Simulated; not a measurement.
# Cs2AuCl4, a composed functional: a self-consistent calculation at fixed positions

Program: an electronic-structure code (development build), plane waves with its own PAW datasets. The cell is a crystal's, with a point defect. It was generated, and needn't be a real material.

## Input

Lengths are in Å, energies in eV and positions fractional. Keys for the starting density, mixing and convergence are left out.

```yaml
crystal:
  lattice:
    - [7.475587, 0.027825, 0.003418]
    - [0.027825, 7.473989, -0.052102]
    - [0.002157, -0.032875, 4.687363]
  atoms:
    - { symbol: Cs, position: [0.974098, 0.496159, 0.492746] }
    - { symbol: Cs, position: [0.514527, 0.018081, 0.499169] }
    - { symbol: Au, position: [0.990206, 0.017133, 0.992043] }
    - { symbol: Cl, position: [0.219317, 0.193994, 0.942505] }
    - { symbol: Cl, position: [0.766212, 0.227445, 0.026411] }
    - { symbol: Cl, position: [0.752224, 0.777617, 0.017943] }
    - { symbol: Cl, position: [0.200297, 0.763264, 0.999521] }
kpoints:
  mp_grid: { grid: [3, 3, 4], shift: [0.5, 0.0, 0.0] }
magnetization:
  spin_polarized: false
scf:
  occupations: { method: methfessel_paxton, width: 0.1172 }
  lower_state_search: "off"
hamiltonian:
  pseudopotentials: { kind: paw }
  xc:
    exchange: { pbe: { weight: 1.0, kappa: 1.137, mu: 0.2066 } }
    correlation: pbe
basis:
  ecutwfc: 420
```

## Result

- Free energy: -28786.0050 eV per cell, -4112.2864 eV per atom (its zero depends on the PAW datasets)
- Energy extrapolated to zero smearing: -28786.0018 eV per cell
- Valence electrons: 65
- k-points at the start of the run: 19
- Spin: not polarised

Electrons near each atom are the smooth valence density's integral over a sphere (radii in Å: Cs 1.40, Au 1.40, Cl 1.28). The spheres may overlap, only waves up to 11 Å⁻¹ are summed, and the values aren't ionic charges.

| Atom | Electrons |
|---|---|
| Cs 1 | 6.70 |
| Cs 2 | 6.71 |
| Au 3 | 18.01 |
| Cl 4 | 6.38 |
| Cl 5 | 6.31 |
| Cl 6 | 6.21 |
| Cl 7 | 6.21 |

Long-wave Fourier components of the smooth valence density, as its integral over the cell times exp(-iG·r), in electrons:

| h k l | d, Å | Re | Im |
|---|---|---|---|
| 1 0 0 | 7.475 | 21.2 | 3.29 |
| 0 1 0 | 7.473 | 21.9 | -2.43 |
| 1 1 0 | 5.305 | 4.77 | -1.00 |
| 1 -1 0 | 5.266 | 4.10 | 0.91 |
| 0 0 1 | 4.687 | 25.4 | 0.91 |
| 0 1 -1 | 3.996 | 16.1 | -1.52 |
| 1 0 1 | 3.973 | 20.0 | 0.97 |
| 1 0 -1 | 3.969 | 14.0 | -0.55 |
| 0 1 1 | 3.946 | 18.7 | 0.99 |
| 2 0 0 | 3.738 | 4.94 | -1.06 |
| 0 2 0 | 3.737 | 5.21 | -5.62 |
| 1 1 -1 | 3.529 | 20.8 | -0.16 |
| 1 -1 1 | 3.519 | 21.3 | 4.81 |
| 1 1 1 | 3.497 | 22.4 | -1.47 |

This state isn't known to be the ground state.
